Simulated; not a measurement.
# Ir2O4, PBE: a self-consistent calculation at fixed positions

Program: an electronic-structure code (development build), plane waves with its own PAW datasets. The cell is strained, with displaced atoms. It was generated, and needn't be a real material.

## Input

Lengths are in Å, energies in eV and positions fractional. Keys for the starting density, mixing and convergence are left out.

```yaml
crystal:
  lattice:
    - [4.561997, 0.031813, 0.034941]
    - [0.031813, 4.654301, -0.092289]
    - [0.024498, -0.064705, 3.176055]
  atoms:
    - { symbol: Ir, position: [0.031752, 0.013516, 0.998064] }
    - { symbol: Ir, position: [0.477708, 0.514953, 0.529298] }
    - { symbol: O, position: [0.299333, 0.291873, 0.975268] }
    - { symbol: O, position: [0.226129, 0.825936, 0.52974] }
    - { symbol: O, position: [0.714585, 0.694543, 0.061607] }
    - { symbol: O, position: [0.793691, 0.169264, 0.517183] }
kpoints:
  mp_grid: { grid: [4, 4, 6], shift: [0.0, 0.5, 0.0] }
magnetization:
  spin_polarized: false
scf:
  occupations: { method: fermi_dirac }
  lower_state_search: "off"
hamiltonian:
  pseudopotentials: { kind: paw }
  xc: pbe
basis:
  ecutwfc: 420
```

## Result

- Free energy: -26133.8293 eV per cell, -4355.6382 eV per atom (its zero depends on the PAW datasets)
- Energy extrapolated to zero smearing: -26133.7790 eV per cell
- Valence electrons: 58
- k-points at the start of the run: 48
- Spin: not polarised

Electrons near each atom are the smooth valence density's integral over a sphere (radii in Å: Ir 1.40, O 0.95). The spheres may overlap, only waves up to 11 Å⁻¹ are summed, and the values aren't ionic charges.

| Atom | Electrons |
|---|---|
| Ir 1 | 16.65 |
| Ir 2 | 16.35 |
| O 3 | 5.82 |
| O 4 | 5.85 |
| O 5 | 5.62 |
| O 6 | 5.65 |

Long-wave Fourier components of the smooth valence density, as its integral over the cell times exp(-iG·r), in electrons:

| h k l | d, Å | Re | Im |
|---|---|---|---|
| 0 1 0 | 4.651 | 1.80 | 0.06 |
| 1 0 0 | 4.561 | -0.69 | -4.32 |
| 1 1 0 | 3.280 | 21.7 | -2.91 |
| 1 -1 0 | 3.234 | 22.6 | 1.02 |
| 0 0 1 | 3.174 | -0.12 | 2.33 |
| 0 1 -1 | 2.672 | 9.43 | -1.32 |
| 1 0 1 | 2.625 | 15.5 | -1.69 |
| 1 0 -1 | 2.586 | 10.1 | 0.45 |
| 0 1 1 | 2.574 | 12.0 | -2.34 |
| 0 2 0 | 2.326 | 4.68 | -3.21 |
| 1 -1 1 | 2.311 | 11.9 | -3.73 |
| 1 1 -1 | 2.301 | -11.6 | -5.03 |
| 2 0 0 | 2.281 | 1.07 | 0.51 |
| 1 1 1 | 2.262 | -13.2 | 1.09 |

This state isn't known to be the ground state.
